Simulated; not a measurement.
# H4Al3Sr2, PBE: a self-consistent calculation at fixed positions

Program: an electronic-structure code (development build), plane waves with its own PAW datasets. The cell is a crystal's, with a point defect. It was generated, and needn't be a real material.

## Input

Lengths are in Å, energies in eV and positions fractional. Keys for the starting density, mixing and convergence are left out.

```yaml
crystal:
  lattice:
    - [6.700577, 3.852825, 0.006398]
    - [-2.246747, 3.875726, 0.003186]
    - [0.001675, 0.004806, 4.651057]
  atoms:
    - { symbol: H, position: [0.165771, 0.497555, 0.103717] }
    - { symbol: H, position: [0.675281, 0.99463, 0.103289] }
    - { symbol: H, position: [0.337725, 0.985755, 0.895332] }
    - { symbol: H, position: [0.831354, 0.50449, 0.911777] }
    - { symbol: Al, position: [0.163836, 0.489263, 0.453191] }
    - { symbol: Al, position: [0.669114, 0.013027, 0.440666] }
    - { symbol: Al, position: [0.841063, 0.508382, 0.544495] }
    - { symbol: Sr, position: [0.008966, 0.998204, 0.985148] }
    - { symbol: Sr, position: [0.490228, 0.505023, 0.997864] }
kpoints:
  mp_grid: { grid: [3, 4, 4], shift: [0.0, 0.0, 0.5] }
magnetization:
  spin_polarized: true
scf:
  occupations: { method: fermi_dirac }
hamiltonian:
  pseudopotentials: { kind: paw }
  xc: pbe
total_charge: 1
basis:
  ecutwfc: 420
```

## Result

- Free energy: -8770.3510 eV per cell, -974.4834 eV per atom (its zero depends on the PAW datasets)
- Energy extrapolated to zero smearing: -8770.3009 eV per cell
- Valence electrons: 32
- k-points at the start of the run: 24
- Spin: collinear, with every site's spin moment under 0.01 μB

Electrons near each atom are the smooth valence density's integral over a sphere (radii in Å: H 0.66, Al 1.40, Sr 1.40). The spheres may overlap, only waves up to 11 Å⁻¹ are summed, and the values aren't ionic charges.

| Atom | Electrons |
|---|---|
| H 1 | 0.69 |
| H 2 | 0.70 |
| H 3 | 0.58 |
| H 4 | 0.66 |
| Al 5 | 1.97 |
| Al 6 | 2.07 |
| Al 7 | 2.15 |
| Sr 8 | 7.98 |
| Sr 9 | 7.97 |

Long-wave Fourier components of the smooth valence density, as its integral over the cell times exp(-iG·r), in electrons:

| h k l | d, Å | Re | Im |
|---|---|---|---|
| 1 0 0 | 7.729 | 1.34 | 1.06 |
| 0 0 1 | 4.651 | 12.2 | 0.24 |
| 0 1 0 | 4.480 | -1.40 | 0.28 |
| 1 0 1 | 3.988 | -0.73 | -1.14 |
| 1 0 -1 | 3.982 | -0.71 | -2.32 |
| 1 -1 0 | 3.882 | 8.54 | 1.04 |
| 1 1 0 | 3.870 | 8.51 | 0.77 |
| 2 0 0 | 3.865 | 8.48 | -0.56 |
| 0 1 1 | 3.229 | 0.59 | 0.62 |
| 0 1 -1 | 3.224 | 0.78 | 0.12 |
| 1 -1 -1 | 2.981 | 6.62 | -0.73 |
| 1 -1 1 | 2.980 | 10.5 | 0.32 |
| 1 1 1 | 2.978 | 10.6 | 0.10 |
| 2 0 1 | 2.975 | 6.59 | 1.04 |

This state isn't known to be the ground state.
